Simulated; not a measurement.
# AgMgAs, HSE06 with spin-orbit coupling: a self-consistent calculation at fixed positions

Program: an electronic-structure code (development build), plane waves with its own PAW datasets. The cell is strained, with displaced atoms. It was generated, and needn't be a real material.

## Input

Lengths are in Å, energies in eV and positions fractional. Keys for the starting density, mixing and convergence are left out.

```yaml
crystal:
  lattice:
    - [0.008052, 3.132034, 3.128453]
    - [3.144923, 0.009894, 3.126611]
    - [3.157609, 3.142878, -0.002792]
  atoms:
    - { symbol: Ag, position: [0.253204, 0.242894, 0.234219] }
    - { symbol: Mg, position: [0.00096, 0.006079, 0.996821] }
    - { symbol: As, position: [0.507584, 0.481003, 0.515631] }
kpoints:
  mp_grid: { grid: [3, 3, 3], shift: [0, 0, 0] }
magnetization:
  noncollinear: true
  spin_orbit: true
scf:
  occupations: { method: fermi_dirac }
hamiltonian:
  pseudopotentials: { kind: paw_fr }
  xc: hse06
basis:
  ecutwfc: 420
```

## Result

The hybrid ran on the mesh above. Its free energy and density were then corrected to a 5×5×5 mesh, by adding the change that a PBE run showed between the two meshes.

- Free energy: -14374.1979 eV per cell, -4791.3993 eV per atom (its zero depends on the PAW datasets)
- Valence electrons: 44
- k-points at the start of the run: 14
- Spin: spinor wavefunctions, with every site's spin moment under 0.01 μB

Electrons near each atom are the smooth valence density's integral over a sphere (radii in Å: Ag 1.40, Mg 1.40, As 1.40). The spheres may overlap, only waves up to 11 Å⁻¹ are summed, and the values aren't ionic charges.

| Atom | Electrons |
|---|---|
| Ag 1 | 18.27 |
| Mg 2 | 8.87 |
| As 3 | 14.06 |

Long-wave Fourier components of the smooth valence density, as the integral over the cell of the density times exp(-iG·r), in electrons:

| h k l | d, Å | Re | Im |
|---|---|---|---|
| 0 0 1 | 3.631 | -2.22 | -12.9 |
| 1 1 1 | 3.627 | -5.44 | 14.2 |
| 1 0 0 | 3.615 | -3.95 | -13.7 |
| 0 1 0 | 3.612 | -2.95 | -15.8 |
| 0 1 1 | 3.147 | 4.61 | -1.80 |
| 1 0 1 | 3.132 | 4.40 | -2.43 |
| 1 1 0 | 3.129 | 4.43 | 0.10 |
| 1 1 2 | 2.228 | 23.2 | 1.13 |
| 1 0 -1 | 2.221 | 23.4 | -0.91 |
| 1 2 1 | 2.217 | 23.3 | 1.94 |
| 0 1 -1 | 2.214 | 23.2 | 0.80 |
| 2 1 1 | 2.213 | 23.3 | 0.23 |
| 1 -1 0 | 2.213 | 23.3 | -1.71 |
| 0 1 2 | 1.900 | -3.00 | 8.01 |

This state isn't known to be the ground state.
